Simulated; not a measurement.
# GaO2Ag, a composed functional: a self-consistent calculation at fixed positions

Program: an electronic-structure code (development build), plane waves with its own PAW datasets. The cell is a known structure type with other elements put in, then strained and with its atoms displaced. It was generated, and needn't be a real material.

## Input

Lengths are in Å, energies in eV and positions fractional. Keys for the starting density, mixing and convergence are left out.

```yaml
crystal:
  lattice:
    - [0.830429, -1.374811, -2.607631]
    - [0.01348, 1.677048, -2.655722]
    - [5.294566, 1.317505, 2.541998]
  atoms:
    - { symbol: Ga, position: [0.475437, 0.478749, 0.499418] }
    - { symbol: O, position: [0.157711, 0.131984, 0.340507] }
    - { symbol: O, position: [0.88131, 0.871362, 0.666606] }
    - { symbol: Ag, position: [0.970068, 0.004235, 0.995539] }
kpoints:
  mp_grid: { grid: [4, 4, 2], shift: [0, 0, 0] }
magnetization:
  spin_polarized: false
scf:
  occupations: { method: fermi_dirac }
hamiltonian:
  pseudopotentials: { kind: paw }
  xc:
    exchange: pbe
    correlation: pbe
    exx: { coeff: 0.124, omega: 0.307 }
basis:
  ecutwfc: 420
```

## Result

The hybrid ran on the mesh above. Its free energy and density were then corrected to a 7×7×3 mesh, by adding the change that a PBE run showed between the two meshes.

- Free energy: -12509.2393 eV per cell, -3127.3098 eV per atom (its zero depends on the PAW datasets)
- Valence electrons: 44
- k-points at the start of the run: 20
- Spin: not polarised

Electrons near each atom are the smooth valence density's integral over a sphere (radii in Å: Ga 1.40, O 0.95, Ag 1.40). The spheres may overlap, only waves up to 11 Å⁻¹ are summed, and the values aren't ionic charges.

| Atom | Electrons |
|---|---|
| Ga 1 | 12.84 |
| O 2 | 5.79 |
| O 3 | 5.79 |
| Ag 4 | 18.38 |

Long-wave Fourier components of the smooth valence density, as the integral over the cell of the density times exp(-iG·r), in electrons:

| h k l | d, Å | Re | Im |
|---|---|---|---|
| 0 0 1 | 5.803 | -0.41 | 0.56 |
| 0 0 2 | 2.902 | 17.2 | 0.94 |
| 0 1 0 | 2.721 | 8.97 | -1.51 |
| 1 0 0 | 2.664 | 8.23 | 0.18 |
| 1 1 -1 | 2.624 | 10.6 | -1.67 |
| 0 1 -1 | 2.622 | 21.7 | 0.50 |
| 1 1 0 | 2.574 | 17.9 | 4.23 |
| 1 0 -1 | 2.543 | 21.5 | 2.73 |
| 0 1 1 | 2.330 | 10.7 | 1.32 |
| 1 0 1 | 2.315 | 10.4 | 4.42 |
| 1 1 -2 | 2.242 | 11.1 | 3.66 |
| 0 1 -2 | 2.156 | -4.55 | -1.92 |
| 1 1 1 | 2.151 | -3.17 | 0.45 |
| 1 0 -2 | 2.096 | -4.58 | 0.61 |

This state isn't known to be the ground state.
